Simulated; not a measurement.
# Ca2Cu4O6, PBE +U: a self-consistent calculation at fixed positions

Program: an electronic-structure code (development build), plane waves with its own PAW datasets. The cell matches entry 2002243 of the Crystallography Open Database, at 0.993 times its volume per atom.

## Input

Lengths are in Å, energies in eV and positions fractional. Keys for the starting density, mixing and convergence are left out.

```yaml
crystal:
  lattice:
    - [9.82737862, 0.0, 0.0]
    - [0.0, 4.10056103, 0.0]
    - [0.0, 0.0, 3.46203084]
  atoms:
    - { symbol: Ca, position: [0.25, 0.25, 0.3433] }
    - { symbol: Ca, position: [0.75, 0.75, 0.6567] }
    - { symbol: Cu, position: [0.084, 0.75, 0.8466], spin: 1.0 }
    - { symbol: Cu, position: [0.416, 0.75, 0.8466], spin: 1.0 }
    - { symbol: Cu, position: [0.584, 0.25, 0.1534], spin: 1.0 }
    - { symbol: Cu, position: [0.916, 0.25, 0.1534], spin: 1.0 }
    - { symbol: O, position: [0.079, 0.25, 0.871] }
    - { symbol: O, position: [0.421, 0.25, 0.871] }
    - { symbol: O, position: [0.579, 0.75, 0.129] }
    - { symbol: O, position: [0.921, 0.75, 0.129] }
    - { symbol: O, position: [0.25, 0.75, 0.585] }
    - { symbol: O, position: [0.75, 0.25, 0.415] }
kpoints:
  mp_grid: { grid: [2, 5, 5], shift: [0.5, 0.5, 0.0] }
magnetization:
  spin_polarized: true
scf:
  occupations: { method: gaussian, width: 0.0884 }
hamiltonian:
  pseudopotentials: { kind: paw }
  xc: pbe
  hubbard:
    projectors: all-electron-ortho-atomic
    sites: [{ species: Cu, l: d, u_eff: 1.43 }]
basis:
  ecutwfc: 420
```

## Result

- Free energy: -33538.9187 eV per cell, -2794.9099 eV per atom (its zero depends on the PAW datasets)
- Energy extrapolated to zero smearing: -33538.9155 eV per cell
- Valence electrons: 132
- k-points at the start of the run: 9
- Spin: collinear
- Total spin moment of the cell: about 0.7 μB

Electrons near each atom are the smooth valence density's integral over a sphere (radii in Å: Ca 1.40, Cu 1.40, O 0.95). The spheres may overlap, only waves up to 11 Å⁻¹ are summed, and the values aren't ionic charges. The spin moments are the program's own, from other spheres that don't overlap.

| Atom | Electrons | Spin moment, μB |
|---|---|---|
| Ca 1 | 8.86 | 0.00 |
| Ca 2 | 8.86 | 0.00 |
| Cu 3 | 19.14 | 0.12 |
| Cu 4 | 19.14 | 0.12 |
| Cu 5 | 19.14 | 0.12 |
| Cu 6 | 19.14 | 0.12 |
| O 7 | 5.66 | 0.05 |
| O 8 | 5.66 | 0.05 |
| O 9 | 5.66 | 0.05 |
| O 10 | 5.66 | 0.05 |
| O 11 | 5.72 | 0.02 |
| O 12 | 5.72 | 0.02 |

Long-wave Fourier components of the smooth valence density, as its integral over the cell times exp(-iG·r), in electrons:

| h k l | d, Å | Re | Im |
|---|---|---|---|
| 2 0 0 | 4.914 | 18.8 | 0.00 |
| 1 1 0 | 3.784 | 18.9 | 0.00 |
| 1 -1 0 | 3.784 | -18.9 | 0.00 |
| 0 0 1 | 3.462 | 32.8 | 0.00 |
| 1 0 1 | 3.265 | 26.0 | 0.00 |
| 1 0 -1 | 3.265 | -26.0 | 0.00 |
| 2 0 1 | 2.830 | 35.7 | 0.00 |
| 2 0 -1 | 2.830 | 35.7 | 0.00 |
| 0 1 1 | 2.645 | -45.5 | 0.00 |
| 0 1 -1 | 2.645 | 45.5 | 0.00 |
| 3 1 0 | 2.559 | 39.5 | 0.00 |
| 3 -1 0 | 2.559 | -39.5 | 0.00 |
| 1 1 1 | 2.554 | 8.71 | 0.00 |
| 1 1 -1 | 2.554 | 8.71 | 0.00 |

This state isn't known to be the ground state.
